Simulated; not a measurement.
# Cd5Tm5, PBE: a self-consistent calculation at fixed positions

Program: an electronic-structure code (development build), plane waves with its own PAW datasets. The cell is a slab in vacuum. It was generated, and needn't be a real material.

## Input

Lengths are in Å, energies in eV and positions fractional. Keys for the starting density, mixing and convergence are left out.

```yaml
crystal:
  lattice:
    - [3.671129, 0.0, 0.0]
    - [0.024508, 3.678519, 0.0]
    - [0.0, 0.0, 33.37917807]
  atoms:
    - { symbol: Cd, position: [0.012922, 0.00545, 0.25464977] }
    - { symbol: Cd, position: [0.001111, 0.008711, 0.36456461] }
    - { symbol: Cd, position: [0.951352, 0.052968, 0.47065095] }
    - { symbol: Cd, position: [0.960772, 0.044473, 0.57970861] }
    - { symbol: Cd, position: [0.938754, 0.06958, 0.69086303] }
    - { symbol: Tm, position: [0.475213, 0.535364, 0.30889089] }
    - { symbol: Tm, position: [0.456358, 0.515128, 0.41557004] }
    - { symbol: Tm, position: [0.444747, 0.54791, 0.52282277] }
    - { symbol: Tm, position: [0.424964, 0.557936, 0.63148889] }
    - { symbol: Tm, position: [0.436985, 0.597196, 0.74535023] }
kpoints:
  mp_grid: { grid: [5, 5, 1], shift: [0.0, 0.5, 0.0] }
magnetization:
  spin_polarized: false
scf:
  occupations: { method: fermi_dirac, width: 0.1127 }
  lower_state_search: "off"
hamiltonian:
  pseudopotentials: { kind: paw }
  xc: pbe
efield:
  axis: 3
  dipole_correction: true
basis:
  ecutwfc: 420
```

## Result

- Free energy: -105831.6189 eV per cell, -10583.1619 eV per atom (its zero depends on the PAW datasets)
- Energy extrapolated to zero smearing: -105830.5269 eV per cell
- Valence electrons: 215
- k-points at the start of the run: 13
- Spin: not polarised

Electrons near each atom are the smooth valence density's integral over a sphere (radii in Å: Cd 1.40, Tm 1.40). The spheres may overlap, only waves up to 11 Å⁻¹ are summed, and the values aren't ionic charges.

| Atom | Electrons |
|---|---|
| Cd 1 | 18.70 |
| Cd 2 | 18.91 |
| Cd 3 | 18.90 |
| Cd 4 | 18.88 |
| Cd 5 | 18.84 |
| Tm 6 | 20.89 |
| Tm 7 | 20.90 |
| Tm 8 | 20.89 |
| Tm 9 | 20.88 |
| Tm 10 | 20.85 |

Long-wave Fourier components of the smooth valence density, as its integral over the cell times exp(-iG·r), in electrons:

| h k l | d, Å | Re | Im |
|---|---|---|---|
| 0 0 1 | 33.379 | -125 | -0.35 |
| 0 0 2 | 16.690 | -16.1 | 2.57 |
| 0 0 3 | 11.126 | 37.0 | -2.37 |
| 0 0 4 | 8.345 | 17.0 | -1.46 |
| 0 0 5 | 6.676 | -17.5 | 2.36 |
| 0 0 6 | 5.563 | -19.1 | 2.05 |
| 0 0 7 | 4.769 | 10.3 | -3.75 |
| 0 0 8 | 4.172 | 21.4 | -2.75 |
| 0 0 9 | 3.709 | -13.9 | 9.90 |
| 0 1 0 | 3.679 | -8.71 | 9.96 |
| 1 0 0 | 3.671 | -8.56 | -15.4 |
| 0 1 1 | 3.656 | 1.96 | -14.2 |
| 0 1 -1 | 3.656 | 11.7 | 12.1 |
| 1 0 1 | 3.649 | 6.20 | -7.26 |

This state isn't known to be the ground state.
